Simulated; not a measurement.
# OH2, BLYP: a self-consistent calculation at fixed positions

Program: an electronic-structure code (development build), plane waves with its own PAW datasets. The system is an isolated atom, molecule or cluster in a periodic box.

## Input

Lengths are in Å, energies in eV and positions fractional. Keys for the starting density, mixing and convergence are left out.

```yaml
crystal:
  lattice:
    - [9.791597, 0.0, 0.0]
    - [0.0, 9.558168, 0.0]
    - [0.0, 0.0, 10.161347]
  atoms:
    - { symbol: O, position: [0.477887516, 0.533106482, 0.471213215] }
    - { symbol: H, position: [0.54423709, 0.466893518, 0.439178677] }
    - { symbol: H, position: [0.45576291, 0.488435189, 0.560821323] }
kpoints:
  mp_grid: { grid: [1, 1, 1], shift: [0.0, 0.0, 0.0] }
magnetization:
  spin_polarized: false
scf:
  occupations: { method: fermi_dirac }
  lower_state_search: "off"
hamiltonian:
  pseudopotentials: { kind: paw }
  xc: blyp
basis:
  ecutwfc: 420
```

## Result

- Free energy: -601.0507 eV per cell, -200.3502 eV per atom (its zero depends on the PAW datasets)
- Energy extrapolated to zero smearing: -601.0507 eV per cell
- Valence electrons: 8
- k-points at the start of the run: 1
- Spin: not polarised

Electrons near each atom are the smooth valence density's integral over a sphere (radii in Å: O 0.95, H 0.66). The spheres may overlap, only waves up to 11 Å⁻¹ are summed, and the values aren't ionic charges.

| Atom | Electrons |
|---|---|
| O 1 | 5.89 |
| H 2 | 1.06 |
| H 3 | 0.91 |

Long-wave Fourier components of the smooth valence density, as its integral over the cell times exp(-iG·r), in electrons:

| h k l | d, Å | Re | Im |
|---|---|---|---|
| 0 0 1 | 10.161 | -7.54 | -1.14 |
| 1 0 0 | 9.792 | -7.58 | -0.88 |
| 0 1 0 | 9.558 | -7.53 | 1.12 |
| 1 0 1 | 7.051 | 7.09 | 1.92 |
| 1 0 -1 | 7.051 | 7.21 | -0.25 |
| 0 1 1 | 6.962 | 7.28 | 0.00 |
| 0 1 -1 | 6.962 | 6.90 | -2.15 |
| 1 1 0 | 6.840 | 7.31 | -0.24 |
| 1 -1 0 | 6.840 | 6.97 | 1.91 |
| 1 1 1 | 5.674 | -7.03 | -0.82 |
| 1 1 -1 | 5.674 | -6.77 | 1.31 |
| 1 -1 1 | 5.674 | -6.34 | -2.80 |
| 1 -1 -1 | 5.674 | -6.81 | -0.85 |
| 0 0 2 | 5.081 | 6.31 | 2.04 |

This state isn't known to be the ground state.
